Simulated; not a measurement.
# S2Rh4, r2SCAN: a self-consistent calculation at fixed positions

Program: an electronic-structure code (development build), plane waves with its own PAW datasets. The cell is a known structure type with other elements put in, at an estimated volume. It was generated, and needn't be a real material.

## Input

Lengths are in Å, energies in eV and positions fractional. Keys for the starting density, mixing and convergence are left out.

```yaml
crystal:
  lattice:
    - [0.0, 3.52570927, 3.52570927]
    - [3.52570927, 0.0, 3.52570927]
    - [3.52570927, 3.52570927, 0.0]
  atoms:
    - { symbol: S, position: [0.0, 0.0, 0.0] }
    - { symbol: S, position: [0.25, 0.25, 0.25] }
    - { symbol: Rh, position: [0.625, 0.625, 0.625] }
    - { symbol: Rh, position: [0.125, 0.625, 0.625] }
    - { symbol: Rh, position: [0.625, 0.625, 0.125] }
    - { symbol: Rh, position: [0.625, 0.125, 0.625] }
kpoints:
  mp_grid: { grid: [5, 5, 5], shift: [0.0, 0.0, 0.0] }
magnetization:
  spin_polarized: false
scf:
  occupations: { method: fermi_dirac, width: 0.0937 }
  lower_state_search: "off"
hamiltonian:
  pseudopotentials: { kind: paw }
  xc: r2scan
basis:
  ecutwfc: 500
```

## Result

- Free energy: -27467.2674 eV per cell, -4577.8779 eV per atom (its zero depends on the PAW datasets)
- Energy extrapolated to zero smearing: -27467.1343 eV per cell
- Valence electrons: 80
- k-points at the start of the run: 10
- Spin: not polarised

Electrons near each atom are the smooth valence density's integral over a sphere (radii in Å: S 1.32, Rh 1.40). The spheres may overlap, only waves up to 11 Å⁻¹ are summed, and the values aren't ionic charges.

| Atom | Electrons |
|---|---|
| S 1 | 5.08 |
| S 2 | 5.08 |
| Rh 3 | 16.56 |
| Rh 4 | 16.56 |
| Rh 5 | 16.56 |
| Rh 6 | 16.56 |

Long-wave Fourier components of the smooth valence density, as its integral over the cell times exp(-iG·r), in electrons:

| h k l | d, Å | Re | Im |
|---|---|---|---|
| 0 0 1 | 4.071 | -14.7 | 14.7 |
| 0 1 0 | 4.071 | -14.7 | 14.7 |
| 1 0 0 | 4.071 | -14.7 | 14.7 |
| 1 1 1 | 4.071 | -14.7 | -14.7 |
| 0 1 -1 | 2.493 | 3.41 | 0.00 |
| 1 0 -1 | 2.493 | 3.41 | 0.00 |
| 1 1 2 | 2.493 | 3.41 | 0.00 |
| 1 2 1 | 2.493 | 3.41 | 0.00 |
| 1 -1 0 | 2.493 | 3.41 | 0.00 |
| 2 1 1 | 2.493 | 3.41 | 0.00 |
| 0 1 2 | 2.126 | 11.4 | 11.4 |
| 0 2 1 | 2.126 | 11.4 | 11.4 |
| 1 0 2 | 2.126 | 11.4 | 11.4 |
| 1 1 -1 | 2.126 | 11.4 | -11.4 |

This state isn't known to be the ground state.
